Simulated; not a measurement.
# Rb2Cl6V2, r2SCAN: a self-consistent calculation at fixed positions

Program: an electronic-structure code (development build), plane waves with its own PAW datasets. The cell matches entry 1530068 of the Crystallography Open Database, at 0.985 times its volume per atom.

## Input

Lengths are in Å, energies in eV and positions fractional. Keys for the starting density, mixing and convergence are left out.

```yaml
crystal:
  lattice:
    - [7.016354, 0.0, 0.0]
    - [-3.508177, 6.076345, 0.0]
    - [0.0, 0.0, 5.955592]
  atoms:
    - { symbol: Rb, position: [0.3333, 0.6667, 0.75] }
    - { symbol: Rb, position: [0.6666, 0.3333, 0.25] }
    - { symbol: Cl, position: [0.164, 0.328, 0.25] }
    - { symbol: Cl, position: [0.836, 0.164, 0.75] }
    - { symbol: Cl, position: [0.672, 0.836, 0.25] }
    - { symbol: Cl, position: [0.836, 0.672, 0.75] }
    - { symbol: Cl, position: [0.164, 0.836, 0.25] }
    - { symbol: Cl, position: [0.328, 0.164, 0.75] }
    - { symbol: V, position: [0.0, 0.0, 0.0] }
    - { symbol: V, position: [0.0, 0.0, 0.5] }
kpoints:
  mp_grid: { grid: [3, 3, 3], shift: [0.0, 0.0, 0.0] }
magnetization:
  spin_polarized: false
scf:
  occupations: { method: gaussian, width: 0.0209 }
  lower_state_search: "off"
hamiltonian:
  pseudopotentials: { kind: paw }
  xc: r2scan
basis:
  ecutwfc: 500
```

## Result

- Free energy: -18906.7406 eV per cell, -1890.6741 eV per atom (its zero depends on the PAW datasets)
- Energy extrapolated to zero smearing: -18906.7332 eV per cell
- Valence electrons: 86
- k-points at the start of the run: 8
- Spin: not polarised

Electrons near each atom are the smooth valence density's integral over a sphere (radii in Å: Rb 1.40, Cl 1.28, V 1.40). The spheres may overlap, only waves up to 11 Å⁻¹ are summed, and the values aren't ionic charges.

| Atom | Electrons |
|---|---|
| Rb 1 | 7.44 |
| Rb 2 | 7.44 |
| Cl 3 | 6.27 |
| Cl 4 | 6.27 |
| Cl 5 | 6.27 |
| Cl 6 | 6.27 |
| Cl 7 | 6.27 |
| Cl 8 | 6.27 |
| V 9 | 12.01 |
| V 10 | 12.01 |

Long-wave Fourier components of the smooth valence density, as its integral over the cell times exp(-iG·r), in electrons:

| h k l | d, Å | Re | Im |
|---|---|---|---|
| 0 1 0 | 6.076 | 22.3 | 0.00 |
| 1 0 0 | 6.076 | 22.3 | 0.00 |
| 1 -1 0 | 6.076 | 22.3 | 0.00 |
| 0 1 1 | 4.253 | -1.74 | 0.00 |
| 0 1 -1 | 4.253 | 1.74 | 0.00 |
| 1 0 1 | 4.253 | 1.73 | 0.00 |
| 1 0 -1 | 4.253 | -1.73 | 0.00 |
| 1 -1 1 | 4.253 | -1.73 | 0.00 |
| 1 -1 -1 | 4.253 | 1.73 | 0.00 |
| 1 1 0 | 3.508 | 19.7 | 0.00 |
| 1 -2 0 | 3.508 | 19.7 | 0.00 |
| 2 -1 0 | 3.508 | 19.7 | 0.01 |
| 0 2 0 | 3.038 | 1.88 | 0.00 |
| 2 0 0 | 3.038 | 1.88 | 0.00 |

This state isn't known to be the ground state.
